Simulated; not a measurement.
# Os, r2SCAN: a self-consistent calculation at fixed positions

Program: an electronic-structure code (development build), plane waves with its own PAW datasets. The system is an isolated atom, molecule or cluster in a periodic box.

## Input

Lengths are in Å, energies in eV and positions fractional. Keys for the starting density, mixing and convergence are left out.

```yaml
crystal:
  lattice:
    - [8.905881, 0.0, 0.0]
    - [0.0, 9.258851, 0.0]
    - [0.0, 0.0, 11.945076]
  atoms:
    - { symbol: Os, position: [0.46101, 0.783676, 0.836116] }
kpoints:
  mp_grid: { grid: [1, 1, 1], shift: [0.0, 0.0, 0.0] }
magnetization:
  spin_polarized: false
scf:
  occupations: { method: fermi_dirac }
  lower_state_search: "off"
hamiltonian:
  pseudopotentials: { kind: paw }
  xc: r2scan
basis:
  ecutwfc: 500
```

## Result

- Free energy: -11386.3233 eV per cell, -11386.3233 eV per atom (its zero depends on the PAW datasets)
- Energy extrapolated to zero smearing: -11385.9542 eV per cell
- Valence electrons: 16
- k-points at the start of the run: 1
- Spin: not polarised

Electrons near each atom are the smooth valence density's integral over a sphere (radii in Å: Os 1.40). The spheres may overlap, only waves up to 11 Å⁻¹ are summed, and the values aren't ionic charges.

| Atom | Electrons |
|---|---|
| Os 1 | 14.06 |

Long-wave Fourier components of the smooth valence density, as its integral over the cell times exp(-iG·r), in electrons:

| h k l | d, Å | Re | Im |
|---|---|---|---|
| 0 0 1 | 11.945 | 7.89 | 13.1 |
| 0 1 0 | 9.259 | 3.13 | 14.6 |
| 1 0 0 | 8.906 | -14.4 | -3.59 |
| 0 1 1 | 7.318 | -10.4 | 9.77 |
| 0 1 -1 | 7.318 | 13.5 | 4.62 |
| 1 0 1 | 7.140 | -4.15 | -13.6 |
| 1 0 -1 | 7.140 | -10.1 | 10.0 |
| 1 1 0 | 6.419 | 0.46 | -13.8 |
| 1 -1 0 | 6.419 | -6.10 | 12.4 |
| 0 0 2 | 5.973 | -6.36 | 12.0 |
| 1 1 1 | 5.654 | 11.6 | -6.47 |
| 1 1 -1 | 5.654 | -11.2 | -7.23 |
| 1 -1 1 | 5.654 | -13.3 | 1.12 |
| 1 -1 -1 | 5.654 | 7.22 | 11.2 |

A later search on this cell and these settings reached a state 328 meV per atom lower, so the state above isn't the ground state.
